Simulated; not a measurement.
# Pt3BEu, a composed functional: a self-consistent calculation at fixed positions

Program: an electronic-structure code (development build), plane waves with its own PAW datasets. The cell is a known structure type with other elements put in, at an estimated volume. It was generated, and needn't be a real material.

## Input

Lengths are in Å, energies in eV and positions fractional. Keys for the starting density, mixing and convergence are left out.

```yaml
crystal:
  lattice:
    - [4.05826547, 0.0, 0.0]
    - [0.0, 4.05826547, 0.0]
    - [0.0, 0.0, 5.14114761]
  atoms:
    - { symbol: Pt, position: [0.0, 0.5, 0.5] }
    - { symbol: Pt, position: [0.5, 0.0, 0.5] }
    - { symbol: B, position: [0.5, 0.5, 0.665] }
    - { symbol: Eu, position: [0.0, 0.0, 0.0], spin: 7.0 }
    - { symbol: Pt, position: [0.5, 0.5, 0.1076] }
kpoints:
  mp_grid: { grid: [5, 5, 4], shift: [0, 0, 0] }
magnetization:
  spin_polarized: true
scf:
  occupations: { method: gaussian, width: 0.0325 }
hamiltonian:
  pseudopotentials: { kind: paw }
  xc:
    exchange: pbe
    correlation: pbe
    exx: { coeff: 0.315, omega: 0.336 }
basis:
  ecutwfc: 420
```

## Result

- Free energy: -46506.2697 eV per cell, -9301.2539 eV per atom (its zero depends on the PAW datasets)
- Energy extrapolated to zero smearing: -46506.2693 eV per cell
- Valence electrons: 74
- k-points at the start of the run: 18
- Spin: collinear
- Total spin moment of the cell: about 6.3 μB

Electrons near each atom are the smooth valence density's integral over a sphere (radii in Å: Pt 1.40, B 1.15, Eu 1.40). The spheres may overlap, only waves up to 11 Å⁻¹ are summed, and the values aren't ionic charges. The spin moments are the program's own, from other spheres that don't overlap.

| Atom | Electrons | Spin moment, μB |
|---|---|---|
| Pt 1 | 17.12 | -0.06 |
| Pt 2 | 17.12 | -0.07 |
| B 3 | 2.91 | -0.02 |
| Eu 4 | 14.74 | 6.44 |
| Pt 5 | 17.15 | -0.08 |

Long-wave Fourier components of the smooth valence density, as its integral over the cell times exp(-iG·r), in electrons:

| h k l | d, Å | Re | Im |
|---|---|---|---|
| 0 0 1 | 5.141 | -5.92 | -7.43 |
| 0 1 0 | 4.058 | -3.44 | 0.00 |
| 1 0 0 | 4.058 | -3.44 | 0.00 |
| 0 1 1 | 3.185 | 1.77 | 5.89 |
| 0 1 -1 | 3.185 | 1.77 | -5.89 |
| 1 0 1 | 3.185 | 1.77 | 5.90 |
| 1 0 -1 | 3.185 | 1.77 | -5.90 |
| 1 1 0 | 2.870 | 0.07 | 0.00 |
| 1 -1 0 | 2.870 | 0.07 | 0.00 |
| 0 0 2 | 2.571 | 28.3 | -9.92 |
| 1 1 1 | 2.506 | 32.4 | -4.80 |
| 1 1 -1 | 2.506 | 32.4 | 4.80 |
| 1 -1 1 | 2.506 | 32.4 | -4.80 |
| 1 -1 -1 | 2.506 | 32.4 | 4.80 |

This state isn't known to be the ground state.
